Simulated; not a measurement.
# As2Na6, a composed functional: a self-consistent calculation at fixed positions

Program: an electronic-structure code (development build), plane waves with its own PAW datasets. The cell is a known structure type with other elements put in, at an estimated volume. It was generated, and needn't be a real material.

## Input

Lengths are in Å, energies in eV and positions fractional. Keys for the starting density, mixing and convergence are left out.

```yaml
crystal:
  lattice:
    - [2.453556, 4.249683, 0.0]
    - [-2.453556, 4.249683, 0.0]
    - [0.0, 0.0, 8.665696]
  atoms:
    - { symbol: As, position: [0.3333, 0.3334, 0.25] }
    - { symbol: As, position: [0.6666, 0.6667, 0.75] }
    - { symbol: Na, position: [0.3333, 0.3334, 0.5833] }
    - { symbol: Na, position: [0.6666, 0.6667, 0.0833] }
    - { symbol: Na, position: [0.3333, 0.3334, 0.9167] }
    - { symbol: Na, position: [0.6667, 0.6667, 0.4167] }
    - { symbol: Na, position: [0.0, 0.0, 0.25] }
    - { symbol: Na, position: [0.0, 0.0, 0.75] }
kpoints:
  mp_grid: { grid: [3, 3, 1], shift: [0, 0, 0] }
magnetization:
  spin_polarized: false
scf:
  occupations: { method: fermi_dirac, width: 0.0243 }
hamiltonian:
  pseudopotentials: { kind: paw }
  xc:
    exchange: pbe
    correlation: pbe
    exx: [{ coeff: 0.273, omega: 0.861 }, { coeff: 0.073 }]
basis:
  ecutwfc: 420
```

## Result

The hybrid ran on the mesh above. Its free energy and density were then corrected to a 4×4×2 mesh, by adding the change that a PBE run showed between the two meshes.

- Free energy: -18636.3981 eV per cell, -2329.5498 eV per atom (its zero depends on the PAW datasets)
- Valence electrons: 84
- k-points at the start of the run: 5
- Spin: not polarised

Electrons near each atom are the smooth valence density's integral over a sphere (radii in Å: As 1.40, Na 1.40). The spheres may overlap, only waves up to 11 Å⁻¹ are summed, and the values aren't ionic charges.

| Atom | Electrons |
|---|---|
| As 1 | 14.06 |
| As 2 | 14.06 |
| Na 3 | 8.32 |
| Na 4 | 8.32 |
| Na 5 | 8.32 |
| Na 6 | 8.32 |
| Na 7 | 8.38 |
| Na 8 | 8.38 |

Long-wave Fourier components of the smooth valence density, as its integral over the cell times exp(-iG·r), in electrons:

| h k l | d, Å | Re | Im |
|---|---|---|---|
| 0 0 2 | 4.333 | -24.9 | 0.00 |
| 0 1 0 | 4.250 | -12.4 | 0.01 |
| 1 0 0 | 4.250 | -12.4 | -0.01 |
| 1 1 0 | 4.250 | -12.4 | 0.00 |
| 0 1 1 | 3.816 | -7.72 | 0.00 |
| 0 1 -1 | 3.816 | 7.72 | 0.00 |
| 1 0 1 | 3.816 | -7.71 | -0.01 |
| 1 0 -1 | 3.816 | 7.71 | 0.00 |
| 1 1 1 | 3.816 | 7.72 | 0.00 |
| 1 1 -1 | 3.816 | -7.72 | 0.00 |
| 0 1 2 | 3.034 | -10.0 | 0.00 |
| 0 1 -2 | 3.034 | -10.0 | 0.00 |
| 1 0 2 | 3.034 | -10.0 | 0.01 |
| 1 0 -2 | 3.034 | -10.0 | 0.00 |

This state isn't known to be the ground state.
